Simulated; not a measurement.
# O2AuCr, a composed functional: a self-consistent calculation at fixed positions

Program: an electronic-structure code (development build), plane waves with its own PAW datasets. The cell is a known structure type with other elements put in, then strained and with its atoms displaced. It was generated, and needn't be a real material.

## Input

Lengths are in Å, energies in eV and positions fractional. Keys for the starting density, mixing and convergence are left out.

```yaml
crystal:
  lattice:
    - [1.391236, 2.446714, -0.002139]
    - [-1.463065, 2.488185, 0.016573]
    - [-0.014696, -1.627755, 5.957443]
  atoms:
    - { symbol: O, position: [0.115154, 0.142138, 0.37898] }
    - { symbol: O, position: [0.90641, 0.875123, 0.607607] }
    - { symbol: Au, position: [0.054748, 0.983036, 0.993085] }
    - { symbol: Cr, position: [0.500664, 0.528222, 0.485486], spin: 3.0 }
kpoints:
  mp_grid: { grid: [7, 7, 3], shift: [0, 0, 0] }
magnetization:
  spin_polarized: true
scf:
  occupations: { method: fermi_dirac }
hamiltonian:
  pseudopotentials: { kind: paw }
  xc:
    exchange: pbe
    correlation: pbe
    exx: { coeff: 0.483, omega: 0.221 }
basis:
  ecutwfc: 420
```

## Result

- Free energy: -17662.9846 eV per cell, -4415.7461 eV per atom (its zero depends on the PAW datasets)
- Energy extrapolated to zero smearing: -17662.9845 eV per cell
- Valence electrons: 45
- k-points at the start of the run: 74
- Spin: collinear
- Total spin moment of the cell: about 3.0 μB

Electrons near each atom are the smooth valence density's integral over a sphere (radii in Å: O 0.95, Au 1.40, Cr 1.40). The spheres may overlap, only waves up to 11 Å⁻¹ are summed, and the values aren't ionic charges. The spin moments are the program's own, from other spheres that don't overlap.

| Atom | Electrons | Spin moment, μB |
|---|---|---|
| O 1 | 6.10 | 0.01 |
| O 2 | 6.05 | 0.01 |
| Au 3 | 17.81 | 0.05 |
| Cr 4 | 16.66 | 2.14 |

Long-wave Fourier components of the smooth valence density, as its integral over the cell times exp(-iG·r), in electrons:

| h k l | d, Å | Re | Im |
|---|---|---|---|
| 0 0 1 | 5.962 | -4.15 | -0.75 |
| 0 0 2 | 2.981 | 22.0 | 2.79 |
| 0 1 0 | 2.482 | 6.82 | 2.17 |
| 1 1 -1 | 2.442 | 5.92 | -1.20 |
| 1 0 0 | 2.414 | 6.87 | -3.52 |
| 0 1 -1 | 2.400 | 16.8 | -1.50 |
| 1 1 0 | 2.381 | 17.2 | -3.65 |
| 1 0 -1 | 2.358 | 14.7 | -3.99 |
| 0 1 1 | 2.196 | 8.53 | 0.68 |
| 1 1 -2 | 2.155 | 7.79 | -3.75 |
| 1 0 1 | 2.134 | 7.93 | -1.55 |
| 0 1 -2 | 2.037 | -3.08 | 3.10 |
| 1 1 1 | 2.036 | -4.06 | -0.45 |
| 1 0 -2 | 2.023 | -3.09 | -1.32 |

This state isn't known to be the ground state.
